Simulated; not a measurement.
# Ga3Tl2, a composed functional: a self-consistent calculation at fixed positions

Program: an electronic-structure code (development build), plane waves with its own PAW datasets. The cell is a known structure type with other elements put in, at an estimated volume. It was generated, and needn't be a real material.

## Input

Lengths are in Å, energies in eV and positions fractional. Keys for the starting density, mixing and convergence are left out.

```yaml
crystal:
  lattice:
    - [4.472114, 0.0, 0.0]
    - [-2.236057, 3.872967, 0.0]
    - [0.0, 0.0, 6.9376]
  atoms:
    - { symbol: Ga, position: [0.3333, 0.6667, 0.63] }
    - { symbol: Ga, position: [0.6667, 0.3333, 0.37] }
    - { symbol: Ga, position: [0.0, 0.0, 0.0] }
    - { symbol: Tl, position: [0.3333, 0.6667, 0.235] }
    - { symbol: Tl, position: [0.6667, 0.3333, 0.765] }
kpoints:
  mp_grid: { grid: [3, 3, 2], shift: [0, 0, 0] }
magnetization:
  spin_polarized: false
scf:
  occupations: { method: fermi_dirac, width: 0.0817 }
hamiltonian:
  pseudopotentials: { kind: paw }
  xc:
    exchange: pbe
    correlation: pbe
    exx: { coeff: 0.154, omega: 0.306 }
basis:
  ecutwfc: 420
```

## Result

The hybrid ran on the mesh above. Its free energy and density were then corrected to a 5×5×3 mesh, by adding the change that a PBE run showed between the two meshes.

- Free energy: -34240.8324 eV per cell, -6848.1665 eV per atom (its zero depends on the PAW datasets)
- Valence electrons: 65
- k-points at the start of the run: 8
- Spin: not polarised

Electrons near each atom are the smooth valence density's integral over a sphere (radii in Å: Ga 1.40, Tl 1.40). The spheres may overlap, only waves up to 11 Å⁻¹ are summed, and the values aren't ionic charges.

| Atom | Electrons |
|---|---|
| Ga 1 | 11.92 |
| Ga 2 | 11.92 |
| Ga 3 | 11.68 |
| Tl 4 | 11.43 |
| Tl 5 | 11.43 |

Long-wave Fourier components of the smooth valence density, as its integral over the cell times exp(-iG·r), in electrons:

| h k l | d, Å | Re | Im |
|---|---|---|---|
| 0 0 1 | 6.938 | -2.26 | 0.00 |
| 1 0 0 | 3.873 | -8.70 | 0.00 |
| 0 1 0 | 3.873 | -8.70 | 0.00 |
| 1 -1 0 | 3.873 | -8.72 | 0.00 |
| 0 0 2 | 3.469 | -7.12 | 0.00 |
| 1 0 1 | 3.382 | 14.2 | 0.00 |
| 1 0 -1 | 3.382 | 16.7 | 0.00 |
| 0 1 1 | 3.382 | 16.7 | 0.00 |
| 0 1 -1 | 3.382 | 14.2 | 0.00 |
| 1 -1 1 | 3.382 | 16.7 | 0.00 |
| 1 -1 -1 | 3.382 | 14.2 | 0.00 |
| 0 1 2 | 2.584 | 30.6 | 0.00 |
| 0 1 -2 | 2.584 | -1.71 | 0.00 |
| 1 0 2 | 2.584 | -1.71 | 0.00 |

This state isn't known to be the ground state.
